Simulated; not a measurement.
# NbSb, PBE: a self-consistent calculation at fixed positions

Program: an electronic-structure code (development build), plane waves with its own PAW datasets. The cell is a known structure type with other elements put in, then strained and with its atoms displaced. It was generated, and needn't be a real material.

## Input

Lengths are in Å, energies in eV and positions fractional. Keys for the starting density, mixing and convergence are left out.

```yaml
crystal:
  lattice:
    - [0.019068, 2.787614, 2.750688]
    - [2.766316, 0.035886, 2.73387]
    - [2.787976, 2.792455, 0.014227]
  atoms:
    - { symbol: Nb, position: [0.577607, 0.532583, 0.426886] }
    - { symbol: Sb, position: [0.014549, 0.022888, 0.915868] }
kpoints:
  mp_grid: { grid: [6, 6, 6], shift: [0.5, 0.0, 0.0] }
magnetization:
  spin_polarized: false
scf:
  occupations: { method: fermi_dirac }
  lower_state_search: "off"
hamiltonian:
  pseudopotentials: { kind: paw }
  xc: pbe
basis:
  ecutwfc: 420
```

## Result

- Free energy: -11035.6858 eV per cell, -5517.8429 eV per atom (its zero depends on the PAW datasets)
- Energy extrapolated to zero smearing: -11035.6504 eV per cell
- Valence electrons: 28
- k-points at the start of the run: 108
- Spin: not polarised

Electrons near each atom are the smooth valence density's integral over a sphere (radii in Å: Nb 1.40, Sb 1.40). The spheres may overlap, only waves up to 11 Å⁻¹ are summed, and the values aren't ionic charges.

| Atom | Electrons |
|---|---|
| Nb 1 | 11.49 |
| Sb 2 | 13.55 |

Long-wave Fourier components of the smooth valence density, as its integral over the cell times exp(-iG·r), in electrons:

| h k l | d, Å | Re | Im |
|---|---|---|---|
| 1 1 1 | 3.211 | 1.90 | 4.48 |
| 0 0 1 | 3.189 | 1.58 | 1.51 |
| 1 0 0 | 3.182 | 2.92 | 2.59 |
| 0 1 0 | 3.156 | 2.17 | 0.14 |
| 1 0 1 | 2.772 | 13.6 | 3.30 |
| 0 1 1 | 2.767 | 13.6 | 4.65 |
| 1 1 0 | 2.735 | 12.6 | -5.78 |
| 1 1 2 | 1.973 | 7.45 | 5.04 |
| 2 1 1 | 1.958 | 8.28 | -1.20 |
| 1 0 -1 | 1.946 | 6.66 | -6.14 |
| 1 2 1 | 1.944 | 8.77 | -0.64 |
| 1 -1 0 | 1.944 | 9.03 | -0.68 |
| 0 1 -1 | 1.936 | 7.11 | -5.62 |
| 2 1 2 | 1.681 | 0.97 | 3.75 |

This state isn't known to be the ground state.
